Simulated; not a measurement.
# Cu4Te6Hf2, r2SCAN: a self-consistent calculation at fixed positions

Program: an electronic-structure code (development build), plane waves with its own PAW datasets. The cell is a slab in vacuum. It was generated, and needn't be a real material.

## Input

Lengths are in Å, energies in eV and positions fractional. Keys for the starting density, mixing and convergence are left out.

```yaml
crystal:
  lattice:
    - [11.456936, 0.0, 0.0]
    - [-0.743258, -6.944368, 0.0]
    - [0.0, 0.0, 18.94382204]
  atoms:
    - { symbol: Cu, position: [0.15466, 0.192752, 0.4857365] }
    - { symbol: Cu, position: [0.035806, 0.860955, 0.51772942] }
    - { symbol: Te, position: [0.299145, 0.401741, 0.52831688] }
    - { symbol: Te, position: [0.858773, 0.658982, 0.46005531] }
    - { symbol: Te, position: [0.533775, 0.78892, 0.4522549] }
    - { symbol: Te, position: [0.610932, 0.288163, 0.55130491] }
    - { symbol: Cu, position: [0.499415, 0.454309, 0.45721526] }
    - { symbol: Cu, position: [0.690674, 0.619763, 0.51733091] }
    - { symbol: Te, position: [0.215343, 0.835411, 0.44869509] }
    - { symbol: Te, position: [0.971678, 0.185466, 0.54246414] }
    - { symbol: Hf, position: [0.409945, 0.090673, 0.50601859] }
    - { symbol: Hf, position: [0.795742, 0.972833, 0.49251444] }
kpoints:
  mp_grid: { grid: [2, 3, 1], shift: [0.5, 0.0, 0.0] }
magnetization:
  spin_polarized: false
scf:
  occupations: { method: fermi_dirac }
  lower_state_search: "off"
hamiltonian:
  pseudopotentials: { kind: paw }
  xc: r2scan
efield:
  axis: 3
  dipole_correction: true
  amplitude: -0.044
basis:
  ecutwfc: 500
```

## Result

- Free energy: -99957.0034 eV per cell, -8329.7503 eV per atom (its zero depends on the PAW datasets)
- Energy extrapolated to zero smearing: -99956.9141 eV per cell
- Valence electrons: 224
- k-points at the start of the run: 3
- Spin: not polarised

Electrons near each atom are the smooth valence density's integral over a sphere (radii in Å: Cu 1.40, Te 1.40, Hf 1.40). The spheres may overlap, only waves up to 11 Å⁻¹ are summed, and the values aren't ionic charges.

| Atom | Electrons |
|---|---|
| Cu 1 | 18.86 |
| Cu 2 | 18.61 |
| Te 3 | 14.33 |
| Te 4 | 14.51 |
| Te 5 | 14.30 |
| Te 6 | 14.30 |
| Cu 7 | 18.72 |
| Cu 8 | 18.98 |
| Te 9 | 14.16 |
| Te 10 | 14.38 |
| Hf 11 | 23.88 |
| Hf 12 | 24.05 |

Long-wave Fourier components of the smooth valence density, as the integral over the cell of the density times exp(-iG·r), in electrons:

| h k l | d, Å | Re | Im |
|---|---|---|---|
| 0 0 1 | 18.944 | -217 | -4.40 |
| 1 0 0 | 11.392 | -14.0 | 6.28 |
| 1 0 1 | 9.763 | 9.62 | -1.54 |
| 1 0 -1 | 9.763 | 16.3 | -10.6 |
| 0 0 2 | 9.472 | 196 | 7.93 |
| 1 0 2 | 7.283 | -4.04 | -3.02 |
| 1 0 -2 | 7.283 | -15.8 | 14.0 |
| 0 1 0 | 6.944 | 24.2 | -1.63 |
| 0 1 1 | 6.520 | -9.19 | 2.24 |
| 0 1 -1 | 6.520 | -39.5 | 1.42 |
| 0 0 3 | 6.315 | -165 | -9.96 |
| 1 -1 0 | 6.232 | 60.6 | -23.8 |
| 1 -1 1 | 5.920 | -59.7 | 21.9 |
| 1 -1 -1 | 5.920 | -59.8 | 24.2 |

This state isn't known to be the ground state.
